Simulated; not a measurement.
# O2HgCs2, r2SCAN: a self-consistent calculation at fixed positions

Program: an electronic-structure code (development build), plane waves with its own PAW datasets. The cell is strained, with displaced atoms. It was generated, and needn't be a real material.

## Input

Lengths are in Å, energies in eV and positions fractional. Keys for the starting density, mixing and convergence are left out.

```yaml
crystal:
  lattice:
    - [-0.008871, 4.389576, 0.019099]
    - [4.394819, -0.008871, -0.000593]
    - [2.193963, 2.158498, -7.317711]
  atoms:
    - { symbol: O, position: [0.155017, 0.128575, 0.727055] }
    - { symbol: O, position: [0.867023, 0.837878, 0.291167] }
    - { symbol: Hg, position: [0.99994, 0.00744, 0.994027] }
    - { symbol: Cs, position: [0.351349, 0.329778, 0.322329] }
    - { symbol: Cs, position: [0.661674, 0.669642, 0.691034] }
kpoints:
  mp_grid: { grid: [4, 4, 3], shift: [0.5, 0.5, 0.5] }
magnetization:
  spin_polarized: false
scf:
  occupations: { method: gaussian, width: 0.0947 }
  lower_state_search: "off"
hamiltonian:
  pseudopotentials: { kind: paw }
  xc: r2scan
basis:
  ecutwfc: 500
```

## Result

- Free energy: -26337.0308 eV per cell, -5267.4062 eV per atom (its zero depends on the PAW datasets)
- Energy extrapolated to zero smearing: -26337.0308 eV per cell
- Valence electrons: 50
- k-points at the start of the run: 24
- Spin: not polarised

Electrons near each atom are the smooth valence density's integral over a sphere (radii in Å: O 0.95, Hg 1.40, Cs 1.40). The spheres may overlap, only waves up to 11 Å⁻¹ are summed, and the values aren't ionic charges.

| Atom | Electrons |
|---|---|
| O 1 | 5.60 |
| O 2 | 5.50 |
| Hg 3 | 18.72 |
| Cs 4 | 6.70 |
| Cs 5 | 6.70 |

Long-wave Fourier components of the smooth valence density, as the integral over the cell of the density times exp(-iG·r), in electrons:

| h k l | d, Å | Re | Im |
|---|---|---|---|
| 0 0 1 | 7.327 | 9.97 | 1.00 |
| 1 0 0 | 4.215 | 16.5 | -0.21 |
| 0 1 1 | 4.210 | 16.4 | 0.42 |
| 0 1 0 | 4.209 | 17.2 | -0.03 |
| 1 0 1 | 4.195 | 17.1 | 0.14 |
| 0 0 2 | 3.663 | -0.99 | 2.64 |
| 1 0 -1 | 3.279 | 11.7 | -0.36 |
| 0 1 2 | 3.267 | 11.7 | -0.12 |
| 0 1 -1 | 3.267 | 11.7 | -2.18 |
| 1 0 2 | 3.251 | 11.8 | 1.65 |
| 1 -1 0 | 3.112 | 28.3 | -1.27 |
| 1 1 1 | 3.099 | 28.4 | -0.82 |
| 1 -1 -1 | 2.871 | 8.61 | 0.30 |
| 1 1 0 | 2.861 | 7.36 | -0.55 |

This state isn't known to be the ground state.
